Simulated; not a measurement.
# NiRh3, r2SCAN with spin-orbit coupling: a self-consistent calculation at fixed positions

Program: an electronic-structure code (development build), plane waves with its own PAW datasets. The cell is a known structure type with other elements put in, then strained and with its atoms displaced. It was generated, and needn't be a real material.

## Input

Lengths are in Å, energies in eV and positions fractional. Keys for the starting density, mixing and convergence are left out.

```yaml
crystal:
  lattice:
    - [3.707922, -0.018379, -0.011577]
    - [-0.018379, 3.716614, -0.018308]
    - [-0.011577, -0.018308, 3.677605]
  atoms:
    - { symbol: Ni, position: [0.020477, 0.992407, 0.021583] }
    - { symbol: Rh, position: [0.030993, 0.514075, 0.492631] }
    - { symbol: Rh, position: [0.465622, 0.96002, 0.45159] }
    - { symbol: Rh, position: [0.474546, 0.472127, 0.013394] }
kpoints:
  mp_grid: { grid: [5, 5, 5], shift: [0.0, 0.0, 0.0] }
magnetization:
  noncollinear: true
  spin_orbit: true
scf:
  occupations: { method: fermi_dirac }
hamiltonian:
  pseudopotentials: { kind: paw_fr }
  xc: r2scan
basis:
  ecutwfc: 500
```

## Result

- Free energy: -25067.6128 eV per cell, -6266.9032 eV per atom (its zero depends on the PAW datasets)
- Energy extrapolated to zero smearing: -25067.5035 eV per cell
- Valence electrons: 69
- k-points at the start of the run: 63
- Spin: spinor wavefunctions, with every site's spin moment under 0.01 μB

Electrons near each atom are the smooth valence density's integral over a sphere (radii in Å: Ni 1.38, Rh 1.40). The spheres may overlap, only waves up to 11 Å⁻¹ are summed, and the values aren't ionic charges.

| Atom | Electrons |
|---|---|
| Ni 1 | 18.13 |
| Rh 2 | 16.71 |
| Rh 3 | 16.77 |
| Rh 4 | 16.68 |

Long-wave Fourier components of the smooth valence density, as its integral over the cell times exp(-iG·r), in electrons:

| h k l | d, Å | Re | Im |
|---|---|---|---|
| 0 1 0 | 3.716 | 2.27 | 2.73 |
| 1 0 0 | 3.708 | 2.55 | -8.96 |
| 0 0 1 | 3.677 | 2.88 | -7.33 |
| 1 -1 0 | 2.638 | 3.11 | -1.03 |
| 0 1 -1 | 2.627 | 3.28 | -0.89 |
| 1 0 -1 | 2.619 | 3.77 | -0.77 |
| 1 1 0 | 2.612 | 4.08 | 0.46 |
| 1 0 1 | 2.603 | 1.71 | 2.04 |
| 0 1 1 | 2.601 | 4.66 | -7.30 |
| 1 -1 1 | 2.146 | 32.3 | -2.61 |
| 1 1 -1 | 2.141 | 31.9 | 2.40 |
| 1 -1 -1 | 2.141 | 32.5 | -3.49 |
| 1 1 1 | 2.118 | 29.9 | 2.79 |
| 0 2 0 | 1.858 | 26.3 | 4.77 |

A later search on this cell and these settings reached a state 21 meV per atom lower, so the state above isn't the ground state.
